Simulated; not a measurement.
# Co2Cl4, PBE +U: a self-consistent calculation at fixed positions

Program: an electronic-structure code (development build), plane waves with its own PAW datasets. The cell is a known structure type with other elements put in, at an estimated volume. It was generated, and needn't be a real material.

## Input

Lengths are in Å, energies in eV and positions fractional. Keys for the starting density, mixing and convergence are left out.

```yaml
crystal:
  lattice:
    - [5.82274661, 0.0, 0.0]
    - [0.0, 5.82274661, 0.0]
    - [0.0, 0.0, 3.82759225]
  atoms:
    - { symbol: Co, position: [0.0, 0.0, 0.0], spin: 3.0 }
    - { symbol: Co, position: [0.5, 0.5, 0.5], spin: -3.0 }
    - { symbol: Cl, position: [0.304, 0.304, 0.0] }
    - { symbol: Cl, position: [0.696, 0.696, 0.0] }
    - { symbol: Cl, position: [0.804, 0.196, 0.5] }
    - { symbol: Cl, position: [0.196, 0.804, 0.5] }
kpoints:
  mp_grid: { grid: [3, 3, 5], shift: [0.0, 0.0, 0.0] }
magnetization:
  spin_polarized: true
scf:
  occupations: { method: fermi_dirac, width: 0.0347 }
hamiltonian:
  pseudopotentials: { kind: paw }
  xc: pbe
  hubbard:
    projectors: all-electron-ortho-atomic
    sites: [{ species: Co, l: d, u_eff: 4.5 }]
basis:
  ecutwfc: 420
```

## Result

- Free energy: -14571.7017 eV per cell, -2428.6169 eV per atom (its zero depends on the PAW datasets)
- Energy extrapolated to zero smearing: -14571.7017 eV per cell
- Valence electrons: 62
- k-points at the start of the run: 12
- Spin: collinear
- Total spin moment of the cell: about 0.0 μB

Electrons near each atom are the smooth valence density's integral over a sphere (radii in Å: Co 1.39, Cl 1.28). The spheres may overlap, only waves up to 11 Å⁻¹ are summed, and the values aren't ionic charges. The spin moments are the program's own, from other spheres that don't overlap.

| Atom | Electrons | Spin moment, μB |
|---|---|---|
| Co 1 | 15.89 | 2.68 |
| Co 2 | 15.89 | -2.68 |
| Cl 3 | 6.25 | -0.02 |
| Cl 4 | 6.25 | -0.02 |
| Cl 5 | 6.25 | 0.02 |
| Cl 6 | 6.25 | 0.02 |

Long-wave Fourier components of the smooth valence density, as its integral over the cell times exp(-iG·r), in electrons:

| h k l | d, Å | Re | Im |
|---|---|---|---|
| 1 1 0 | 4.117 | 30.0 | 0.00 |
| 1 -1 0 | 4.117 | 30.0 | 0.00 |
| 0 1 1 | 3.198 | 20.3 | 0.00 |
| 0 1 -1 | 3.198 | 20.3 | 0.00 |
| 1 0 1 | 3.198 | 20.3 | 0.00 |
| 1 0 -1 | 3.198 | 20.3 | 0.00 |
| 0 2 0 | 2.911 | 14.1 | 0.00 |
| 2 0 0 | 2.911 | 14.1 | 0.00 |
| 1 1 1 | 2.803 | -11.2 | 0.00 |
| 1 1 -1 | 2.803 | -11.2 | 0.00 |
| 1 -1 1 | 2.803 | 11.2 | 0.00 |
| 1 -1 -1 | 2.803 | 11.2 | 0.00 |
| 1 2 0 | 2.604 | 6.61 | 0.00 |
| 1 -2 0 | 2.604 | -6.61 | 0.00 |

This state isn't known to be the ground state.
